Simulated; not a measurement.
# C6Tl2, r2SCAN: a self-consistent calculation at fixed positions

Program: an electronic-structure code (development build), plane waves with its own PAW datasets. The cell is a known structure type with other elements put in, at an estimated volume. It was generated, and needn't be a real material.

## Input

Lengths are in Å, energies in eV and positions fractional. Keys for the starting density, mixing and convergence are left out.

```yaml
crystal:
  lattice:
    - [-3.049645, 3.049645, 3.610097]
    - [3.049645, -3.049645, 3.610097]
    - [3.049645, 3.049645, -3.610097]
  atoms:
    - { symbol: C, position: [0.135, 0.365, 0.5] }
    - { symbol: C, position: [0.365, 0.865, 0.23] }
    - { symbol: C, position: [0.865, 0.635, 0.5] }
    - { symbol: C, position: [0.635, 0.135, 0.77] }
    - { symbol: C, position: [0.0, 0.5, 0.5] }
    - { symbol: C, position: [0.5, 0.0, 0.5] }
    - { symbol: Tl, position: [0.25, 0.25, 0.0] }
    - { symbol: Tl, position: [0.75, 0.75, 0.0] }
kpoints:
  mp_grid: { grid: [4, 4, 4], shift: [0.0, 0.0, 0.0] }
magnetization:
  spin_polarized: false
scf:
  occupations: { method: gaussian, width: 0.051 }
  lower_state_search: "off"
hamiltonian:
  pseudopotentials: { kind: paw }
  xc: r2scan
basis:
  ecutwfc: 500
```

## Result

- Free energy: -24410.7956 eV per cell, -3051.3494 eV per atom (its zero depends on the PAW datasets)
- Energy extrapolated to zero smearing: -24410.7906 eV per cell
- Valence electrons: 50
- k-points at the start of the run: 13
- Spin: not polarised

Electrons near each atom are the smooth valence density's integral over a sphere (radii in Å: C 1.06, Tl 1.40). The spheres may overlap, only waves up to 11 Å⁻¹ are summed, and the values aren't ionic charges.

| Atom | Electrons |
|---|---|
| C 1 | 4.24 |
| C 2 | 4.24 |
| C 3 | 4.24 |
| C 4 | 4.24 |
| C 5 | 5.36 |
| C 6 | 5.36 |
| Tl 7 | 11.10 |
| Tl 8 | 11.10 |

Long-wave Fourier components of the smooth valence density, as its integral over the cell times exp(-iG·r), in electrons:

| h k l | d, Å | Re | Im |
|---|---|---|---|
| 1 -1 0 | 4.313 | 7.08 | 0.00 |
| 0 0 1 | 4.313 | 7.08 | 0.00 |
| 1 1 -1 | 3.610 | 0.33 | 0.00 |
| 1 -1 -1 | 3.050 | 17.3 | 0.00 |
| 1 -1 1 | 3.050 | 17.3 | 0.00 |
| 0 2 -1 | 2.768 | -20.7 | 0.00 |
| 1 1 0 | 2.768 | -20.7 | 0.00 |
| 1 1 -2 | 2.768 | -20.7 | 0.00 |
| 2 0 -1 | 2.768 | -20.7 | 0.00 |
| 0 1 1 | 2.552 | 5.56 | 0.00 |
| 1 -2 0 | 2.552 | -5.56 | 0.00 |
| 2 -1 -1 | 2.552 | -5.56 | 0.00 |
| 1 0 1 | 2.552 | -5.56 | 0.00 |
| 1 0 -2 | 2.552 | 5.56 | 0.00 |

This state isn't known to be the ground state.
